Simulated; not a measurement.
# Bi2I6, PBE: a self-consistent calculation at fixed positions

Program: an electronic-structure code (development build), plane waves with its own PAW datasets. The cell is disordered. It was generated, and needn't be a real material.

## Input

Lengths are in Å, energies in eV and positions fractional. Keys for the starting density, mixing and convergence are left out.

```yaml
crystal:
  lattice:
    - [6.804875, -0.843978, -0.9815]
    - [-1.045091, 7.681826, -0.309275]
    - [-0.259616, -0.424356, 6.797382]
  atoms:
    - { symbol: Bi, position: [0.789479, 0.531963, 0.528976] }
    - { symbol: Bi, position: [0.164021, 0.709266, 0.995188] }
    - { symbol: I, position: [0.528099, 0.206301, 0.844942] }
    - { symbol: I, position: [0.915141, 0.170551, 0.213036] }
    - { symbol: I, position: [0.661218, 0.66525, 0.047043] }
    - { symbol: I, position: [0.008332, 0.00563, 0.667471] }
    - { symbol: I, position: [0.284014, 0.479444, 0.576467] }
    - { symbol: I, position: [0.419116, 0.116034, 0.320124] }
kpoints:
  mp_grid: { grid: [3, 3, 3], shift: [0.5, 0.5, 0.5] }
magnetization:
  spin_polarized: false
scf:
  occupations: { method: fermi_dirac }
  lower_state_search: "off"
hamiltonian:
  pseudopotentials: { kind: paw }
  xc: pbe
basis:
  ecutwfc: 420
```

## Result

- Free energy: -69868.6484 eV per cell, -8733.5811 eV per atom (its zero depends on the PAW datasets)
- Energy extrapolated to zero smearing: -69868.5216 eV per cell
- Valence electrons: 132
- k-points at the start of the run: 14
- Spin: not polarised

Electrons near each atom are the smooth valence density's integral over a sphere (radii in Å: Bi 1.40, I 1.40). The spheres may overlap, only waves up to 11 Å⁻¹ are summed, and the values aren't ionic charges.

| Atom | Electrons |
|---|---|
| Bi 1 | 12.48 |
| Bi 2 | 12.51 |
| I 3 | 14.95 |
| I 4 | 14.94 |
| I 5 | 14.98 |
| I 6 | 14.95 |
| I 7 | 14.98 |
| I 8 | 14.97 |

Long-wave Fourier components of the smooth valence density, as the integral over the cell of the density times exp(-iG·r), in electrons:

| h k l | d, Å | Re | Im |
|---|---|---|---|
| 0 1 0 | 7.438 | -0.71 | -12.6 |
| 0 0 1 | 6.644 | -0.67 | 2.56 |
| 1 0 0 | 6.573 | -1.49 | 1.71 |
| 1 -1 0 | 5.753 | 10.1 | -13.9 |
| 0 1 -1 | 5.356 | 11.4 | 23.2 |
| 1 0 -1 | 5.231 | -15.4 | 7.26 |
| 0 1 1 | 4.632 | 0.56 | 8.18 |
| 1 -1 -1 | 4.495 | -17.0 | -10.1 |
| 1 1 0 | 4.376 | 7.99 | 7.43 |
| 1 0 1 | 4.262 | -0.52 | 9.96 |
| 1 -1 1 | 4.216 | -0.99 | 7.10 |
| 1 1 -1 | 4.091 | 26.5 | -12.7 |
| 0 2 0 | 3.719 | 2.91 | -44.2 |
| 1 -2 0 | 3.690 | 1.81 | -15.2 |

This state isn't known to be the ground state.
